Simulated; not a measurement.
# Gd6Ge10, a composed functional: a self-consistent calculation at fixed positions

Program: an electronic-structure code (development build), plane waves with its own PAW datasets. The cell is a slab in vacuum. It was generated, and needn't be a real material.

## Input

Lengths are in Å, energies in eV and positions fractional. Keys for the starting density, mixing and convergence are left out.

```yaml
crystal:
  lattice:
    - [10.784746, 0.0, 0.0]
    - [4.345212, 10.387874, 0.0]
    - [0.0, 0.0, 13.97929]
  atoms:
    - { symbol: Gd, position: [0.871399, 0.348054, 0.149578] }
    - { symbol: Gd, position: [0.310687, 0.450592, 0.201025] }
    - { symbol: Gd, position: [0.98712, 0.785638, 0.184715] }
    - { symbol: Gd, position: [0.642022, 0.123932, 0.21263] }
    - { symbol: Gd, position: [0.543177, 0.672922, 0.145656] }
    - { symbol: Gd, position: [0.200267, 0.009109, 0.150719] }
    - { symbol: Ge, position: [0.017706, 0.09707, 0.014941] }
    - { symbol: Ge, position: [0.492996, 0.230337, 0.048293] }
    - { symbol: Ge, position: [0.138893, 0.590402, 0.032569] }
    - { symbol: Ge, position: [0.820086, 0.91448, 0.054303] }
    - { symbol: Ge, position: [0.4821, 0.981039, 0.200003] }
    - { symbol: Ge, position: [0.174048, 0.273904, 0.188408] }
    - { symbol: Ge, position: [0.040049, 0.491396, 0.143762] }
    - { symbol: Ge, position: [0.696306, 0.817695, 0.132204] }
    - { symbol: Ge, position: [0.612, 0.365912, 0.101437] }
    - { symbol: Ge, position: [0.234115, 0.740038, 0.101357] }
kpoints:
  mp_grid: { grid: [2, 2, 1], shift: [0.0, 0.0, 0.0] }
magnetization:
  spin_polarized: false
scf:
  occupations: { method: fermi_dirac }
  lower_state_search: standard
hamiltonian:
  pseudopotentials: { kind: paw }
  xc: { exchange: r2scan, correlation: pbesol }
basis:
  ecutwfc: 500
```

## Result

- Free energy: -99172.1817 eV per cell, -6198.2614 eV per atom (its zero depends on the PAW datasets)
- Energy extrapolated to zero smearing: -99171.8108 eV per cell
- Valence electrons: 248
- k-points at the start of the run: 4
- Spin: not polarised

Electrons near each atom are the smooth valence density's integral over a sphere (radii in Å: Gd 1.40, Ge 1.40). The spheres may overlap, only waves up to 11 Å⁻¹ are summed, and the values aren't ionic charges.

| Atom | Electrons |
|---|---|
| Gd 1 | 15.81 |
| Gd 2 | 15.82 |
| Gd 3 | 15.97 |
| Gd 4 | 15.87 |
| Gd 5 | 15.79 |
| Gd 6 | 15.87 |
| Ge 7 | 12.60 |
| Ge 8 | 12.71 |
| Ge 9 | 12.88 |
| Ge 10 | 12.90 |
| Ge 11 | 12.87 |
| Ge 12 | 12.91 |
| Ge 13 | 13.13 |
| Ge 14 | 13.09 |
| Ge 15 | 12.95 |
| Ge 16 | 12.96 |

Long-wave Fourier components of the smooth valence density, as its integral over the cell times exp(-iG·r), in electrons:

| h k l | d, Å | Re | Im |
|---|---|---|---|
| 0 0 1 | 13.979 | 150 | -167 |
| 0 1 0 | 10.388 | 5.61 | -4.09 |
| 1 0 0 | 9.949 | 7.34 | -9.77 |
| 1 1 0 | 9.166 | -4.95 | 32.2 |
| 0 1 1 | 8.338 | -0.58 | 0.69 |
| 0 1 -1 | 8.338 | 4.65 | 2.81 |
| 1 0 1 | 8.106 | 5.23 | 1.10 |
| 1 0 -1 | 8.106 | 20.0 | -7.97 |
| 1 1 1 | 7.665 | 24.5 | 34.4 |
| 1 1 -1 | 7.665 | -7.49 | 3.60 |
| 0 0 2 | 6.990 | -22.9 | -164 |
| 1 -1 0 | 6.104 | -9.40 | 9.21 |
| 0 1 2 | 5.799 | 8.44 | 11.5 |
| 0 1 -2 | 5.799 | -7.18 | -0.66 |

This state isn't known to be the ground state.
